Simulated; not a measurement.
# Pd2SnLu, PBE: a self-consistent calculation at fixed positions

Program: an electronic-structure code (development build), plane waves with its own PAW datasets. The cell is a known structure type with other elements put in, at an estimated volume. It was generated, and needn't be a real material.

## Input

Lengths are in Å, energies in eV and positions fractional. Keys for the starting density, mixing and convergence are left out.

```yaml
crystal:
  lattice:
    - [0.0, 3.33052, 3.33052]
    - [3.33052, 0.0, 3.33052]
    - [3.33052, 3.33052, 0.0]
  atoms:
    - { symbol: Pd, position: [0.25, 0.25, 0.25] }
    - { symbol: Pd, position: [0.75, 0.75, 0.75] }
    - { symbol: Sn, position: [0.0, 0.0, 0.0] }
    - { symbol: Lu, position: [0.5, 0.5, 0.5] }
kpoints:
  mp_grid: { grid: [5, 5, 5], shift: [0.0, 0.0, 0.0] }
magnetization:
  spin_polarized: false
scf:
  occupations: { method: fermi_dirac }
  lower_state_search: "off"
hamiltonian:
  pseudopotentials: { kind: paw }
  xc: pbe
basis:
  ecutwfc: 420
```

## Result

- Free energy: -34705.7437 eV per cell, -8676.4359 eV per atom (its zero depends on the PAW datasets)
- Energy extrapolated to zero smearing: -34705.7126 eV per cell
- Valence electrons: 75
- k-points at the start of the run: 10
- Spin: not polarised

Electrons near each atom are the smooth valence density's integral over a sphere (radii in Å: Pd 1.40, Sn 1.40, Lu 1.40). The spheres may overlap, only waves up to 11 Å⁻¹ are summed, and the values aren't ionic charges.

| Atom | Electrons |
|---|---|
| Pd 1 | 17.37 |
| Pd 2 | 17.37 |
| Sn 3 | 12.34 |
| Lu 4 | 22.98 |

Long-wave Fourier components of the smooth valence density, as its integral over the cell times exp(-iG·r), in electrons:

| h k l | d, Å | Re | Im |
|---|---|---|---|
| 0 0 1 | 3.846 | -9.65 | 0.00 |
| 0 1 0 | 3.846 | -9.65 | 0.00 |
| 1 0 0 | 3.846 | -9.65 | 0.00 |
| 1 1 1 | 3.846 | -9.65 | 0.00 |
| 0 1 1 | 3.330 | 1.85 | 0.00 |
| 1 0 1 | 3.330 | 1.85 | 0.00 |
| 1 1 0 | 3.330 | 1.85 | 0.00 |
| 0 1 -1 | 2.355 | 39.3 | 0.00 |
| 1 0 -1 | 2.355 | 39.3 | 0.00 |
| 1 1 2 | 2.355 | 39.3 | 0.00 |
| 1 -1 0 | 2.355 | 39.3 | 0.00 |
| 1 2 1 | 2.355 | 39.3 | 0.00 |
| 2 1 1 | 2.355 | 39.3 | 0.00 |
| 0 1 2 | 2.008 | -7.37 | 0.00 |

This state isn't known to be the ground state.
